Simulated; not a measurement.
# Zr2Si2O8, a composed functional: a self-consistent calculation at fixed positions

Program: an electronic-structure code (development build), plane waves with its own PAW datasets. The cell matches entry 9005518 of the Crystallography Open Database, at 0.978 times its volume per atom.

## Input

Lengths are in Å, energies in eV and positions fractional. Keys for the starting density, mixing and convergence are left out.

```yaml
crystal:
  lattice:
    - [-3.2778513, 3.2778513, 2.96733422]
    - [3.2778513, -3.2778513, 2.96733422]
    - [3.2778513, 3.2778513, -2.96733422]
  atoms:
    - { symbol: Zr, position: [0.875, 0.125, 0.75] }
    - { symbol: Zr, position: [0.125, 0.875, 0.25] }
    - { symbol: Si, position: [0.375, 0.625, 0.75] }
    - { symbol: Si, position: [0.625, 0.375, 0.25] }
    - { symbol: O, position: [0.26119, 0.19533, 0.06586] }
    - { symbol: O, position: [0.19533, 0.62947, 0.93414] }
    - { symbol: O, position: [0.62947, 0.19533, 0.43414] }
    - { symbol: O, position: [0.19533, 0.26119, 0.56586] }
    - { symbol: O, position: [0.73881, 0.80467, 0.93414] }
    - { symbol: O, position: [0.80467, 0.73881, 0.43414] }
    - { symbol: O, position: [0.37053, 0.80467, 0.56586] }
    - { symbol: O, position: [0.80467, 0.37053, 0.06586] }
kpoints:
  mp_grid: { grid: [4, 4, 4], shift: [0.0, 0.0, 0.0] }
magnetization:
  spin_polarized: false
scf:
  occupations: { method: fermi_dirac }
  lower_state_search: "off"
hamiltonian:
  pseudopotentials: { kind: paw }
  xc:
    exchange: { pbe: { weight: 1.0, kappa: 1.125, mu: 0.2062 } }
    correlation: lda
basis:
  ecutwfc: 420
```

## Result

- Free energy: -14365.0248 eV per cell, -1197.0854 eV per atom (its zero depends on the PAW datasets)
- Energy extrapolated to zero smearing: -14365.0248 eV per cell
- Valence electrons: 80
- k-points at the start of the run: 13
- Spin: not polarised

Electrons near each atom are the smooth valence density's integral over a sphere (radii in Å: Zr 1.40, Si 1.40, O 0.95). The spheres may overlap, only waves up to 11 Å⁻¹ are summed, and the values aren't ionic charges.

| Atom | Electrons |
|---|---|
| Zr 1 | 10.22 |
| Zr 2 | 10.22 |
| Si 3 | 7.62 |
| Si 4 | 7.62 |
| O 5 | 5.96 |
| O 6 | 5.96 |
| O 7 | 5.96 |
| O 8 | 5.96 |
| O 9 | 5.96 |
| O 10 | 5.96 |
| O 11 | 5.96 |
| O 12 | 5.96 |

Long-wave Fourier components of the smooth valence density, as its integral over the cell times exp(-iG·r), in electrons:

| h k l | d, Å | Re | Im |
|---|---|---|---|
| 0 1 0 | 4.400 | 7.78 | 0.00 |
| 0 1 -1 | 4.400 | -7.78 | 0.00 |
| 1 0 0 | 4.400 | 7.78 | 0.00 |
| 1 0 -1 | 4.400 | 7.78 | 0.00 |
| 1 -1 1 | 3.278 | -21.2 | 0.00 |
| 1 -1 -1 | 3.278 | 21.2 | 0.00 |
| 0 1 1 | 2.628 | -3.94 | 0.00 |
| 0 1 -2 | 2.628 | 3.94 | 0.00 |
| 1 0 1 | 2.628 | 3.94 | 0.00 |
| 1 0 -2 | 2.628 | 3.94 | 0.00 |
| 1 -2 0 | 2.628 | 3.94 | 0.00 |
| 1 -2 1 | 2.628 | 3.94 | 0.00 |
| 2 -1 0 | 2.628 | 3.94 | 0.00 |
| 2 -1 -1 | 2.628 | -3.94 | 0.00 |

This state isn't known to be the ground state.
